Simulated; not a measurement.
# Ce2Zn10, PBE: a self-consistent calculation at fixed positions

Program: an electronic-structure code (development build), plane waves with its own PAW datasets. The cell is a known structure type with other elements put in, at an estimated volume. It was generated, and needn't be a real material.

## Input

Lengths are in Å, energies in eV and positions fractional. Keys for the starting density, mixing and convergence are left out.

```yaml
crystal:
  lattice:
    - [11.03376405, 0.0, 0.0]
    - [-2.75844101, 4.7777649, 0.0]
    - [0.0, 0.0, 4.29750354]
  atoms:
    - { symbol: Ce, position: [0.0, 0.0, 0.0], spin: 1.0 }
    - { symbol: Ce, position: [0.5, 0.0, 0.0], spin: -1.0 }
    - { symbol: Zn, position: [0.16665, 0.6667, 0.0] }
    - { symbol: Zn, position: [0.66665, 0.6667, 0.0] }
    - { symbol: Zn, position: [0.3333, 0.3333, 0.0] }
    - { symbol: Zn, position: [0.8333, 0.3333, 0.0] }
    - { symbol: Zn, position: [0.25, 0.0, 0.5] }
    - { symbol: Zn, position: [0.75, 0.0, 0.5] }
    - { symbol: Zn, position: [0.25, 0.5, 0.5] }
    - { symbol: Zn, position: [0.75, 0.5, 0.5] }
    - { symbol: Zn, position: [0.0, 0.5, 0.5] }
    - { symbol: Zn, position: [0.5, 0.5, 0.5] }
kpoints:
  mp_grid: { grid: [2, 4, 4], shift: [0.5, 0.0, 0.5] }
magnetization:
  spin_polarized: true
scf:
  occupations: { method: fermi_dirac }
hamiltonian:
  pseudopotentials: { kind: paw }
  xc: pbe
basis:
  ecutwfc: 420
```

## Result

- Free energy: -46344.7376 eV per cell, -3862.0615 eV per atom (its zero depends on the PAW datasets)
- Energy extrapolated to zero smearing: -46344.4840 eV per cell
- Valence electrons: 144
- k-points at the start of the run: 8
- Spin: collinear
- Total spin moment of the cell: about 0.0 μB

Electrons near each atom are the smooth valence density's integral over a sphere (radii in Å: Ce 1.40, Zn 1.40). The spheres may overlap, only waves up to 11 Å⁻¹ are summed, and the values aren't ionic charges. The spin moments are the program's own, from other spheres that don't overlap.

| Atom | Electrons | Spin moment, μB |
|---|---|---|
| Ce 1 | 9.28 | 0.85 |
| Ce 2 | 9.28 | -0.85 |
| Zn 3 | 11.40 | 0.00 |
| Zn 4 | 11.40 | 0.00 |
| Zn 5 | 11.40 | 0.00 |
| Zn 6 | 11.40 | 0.00 |
| Zn 7 | 11.31 | 0.00 |
| Zn 8 | 11.31 | 0.00 |
| Zn 9 | 11.31 | 0.00 |
| Zn 10 | 11.31 | 0.00 |
| Zn 11 | 11.31 | 0.00 |
| Zn 12 | 11.31 | 0.00 |

Long-wave Fourier components of the smooth valence density, as its integral over the cell times exp(-iG·r), in electrons:

| h k l | d, Å | Re | Im |
|---|---|---|---|
| 0 1 0 | 4.778 | -25.1 | 0.00 |
| 2 0 0 | 4.778 | -25.2 | -0.01 |
| 2 -1 0 | 4.778 | -25.2 | -0.01 |
| 0 0 1 | 4.298 | -5.53 | 0.00 |
| 0 1 1 | 3.195 | 10.0 | 0.00 |
| 0 1 -1 | 3.195 | 10.0 | 0.00 |
| 2 0 1 | 3.195 | 10.0 | -0.01 |
| 2 0 -1 | 3.195 | 10.0 | -0.01 |
| 2 -1 1 | 3.195 | 9.99 | -0.01 |
| 2 -1 -1 | 3.195 | 9.99 | -0.01 |
| 2 1 0 | 2.758 | 23.7 | 0.01 |
| 2 -2 0 | 2.758 | 23.7 | 0.01 |
| 4 -1 0 | 2.758 | 23.7 | 0.02 |
| 0 2 0 | 2.389 | 34.7 | 0.00 |

This state isn't known to be the ground state. An open f shell has many self-consistent states, and a run often ends in a higher one.
